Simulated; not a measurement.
# Cu2O2Sn2, PBE with spin-orbit coupling: a self-consistent calculation at fixed positions

Program: an electronic-structure code (development build), plane waves with its own PAW datasets. The cell is a known structure type with other elements put in, then strained and with its atoms displaced. It was generated, and needn't be a real material.

## Input

Lengths are in Å, energies in eV and positions fractional. Keys for the starting density, mixing and convergence are left out.

```yaml
crystal:
  lattice:
    - [1.988497, 3.437117, -0.000798]
    - [-2.066641, 3.482234, 0.053872]
    - [-0.091328, 0.05119, 6.695899]
  atoms:
    - { symbol: Cu, position: [0.309477, 0.340577, 0.710465], spin: 1, spin_axis: [-0.01364, 0.00764, 0.99988] }
    - { symbol: Cu, position: [0.672383, 0.697818, 0.17489], spin: 1, spin_axis: [-0.01364, 0.00764, 0.99988] }
    - { symbol: O, position: [0.123814, 0.948922, 0.976266] }
    - { symbol: O, position: [0.000345, 0.008731, 0.504765] }
    - { symbol: Sn, position: [0.336504, 0.356787, 0.29066] }
    - { symbol: Sn, position: [0.692916, 0.685579, 0.818178] }
kpoints:
  mp_grid: { grid: [5, 5, 3], shift: [0.5, 0.5, 0.5] }
magnetization:
  noncollinear: true
  spin_orbit: true
scf:
  occupations: { method: fermi_dirac }
hamiltonian:
  pseudopotentials: { kind: paw_fr }
  xc: pbe
basis:
  ecutwfc: 420
```

## Result

- Free energy: -26431.9720 eV per cell, -4405.3287 eV per atom (its zero depends on the PAW datasets)
- Energy extrapolated to zero smearing: -26431.9243 eV per cell
- Valence electrons: 78
- k-points at the start of the run: 75
- Spin: spinor wavefunctions, with every site's spin moment under 0.01 μB

Electrons near each atom are the smooth valence density's integral over a sphere (radii in Å: Cu 1.40, O 0.95, Sn 1.40). The spheres may overlap, only waves up to 11 Å⁻¹ are summed, and the values aren't ionic charges.

| Atom | Electrons |
|---|---|
| Cu 1 | 18.62 |
| Cu 2 | 18.81 |
| O 3 | 5.45 |
| O 4 | 5.37 |
| Sn 5 | 12.21 |
| Sn 6 | 12.42 |

Long-wave Fourier components of the smooth valence density, as its integral over the cell times exp(-iG·r), in electrons:

| h k l | d, Å | Re | Im |
|---|---|---|---|
| 0 0 1 | 6.694 | 5.63 | 1.70 |
| 0 1 0 | 3.531 | -13.2 | 4.13 |
| 1 0 0 | 3.464 | -12.3 | -3.33 |
| 1 1 0 | 3.459 | -20.1 | 1.04 |
| 0 0 2 | 3.347 | -26.7 | -7.50 |
| 0 1 1 | 3.164 | 10.4 | 15.4 |
| 1 0 -1 | 3.096 | -14.7 | 8.08 |
| 1 1 1 | 3.091 | -12.8 | -15.2 |
| 0 1 -1 | 3.084 | -11.6 | 16.5 |
| 1 0 1 | 3.057 | 8.20 | 14.1 |
| 1 1 -1 | 3.054 | 3.36 | -12.4 |
| 0 1 2 | 2.468 | 23.7 | 7.57 |
| 1 0 -2 | 2.426 | 16.1 | -2.04 |
| 1 1 2 | 2.423 | 22.3 | -1.05 |

This state isn't known to be the ground state.
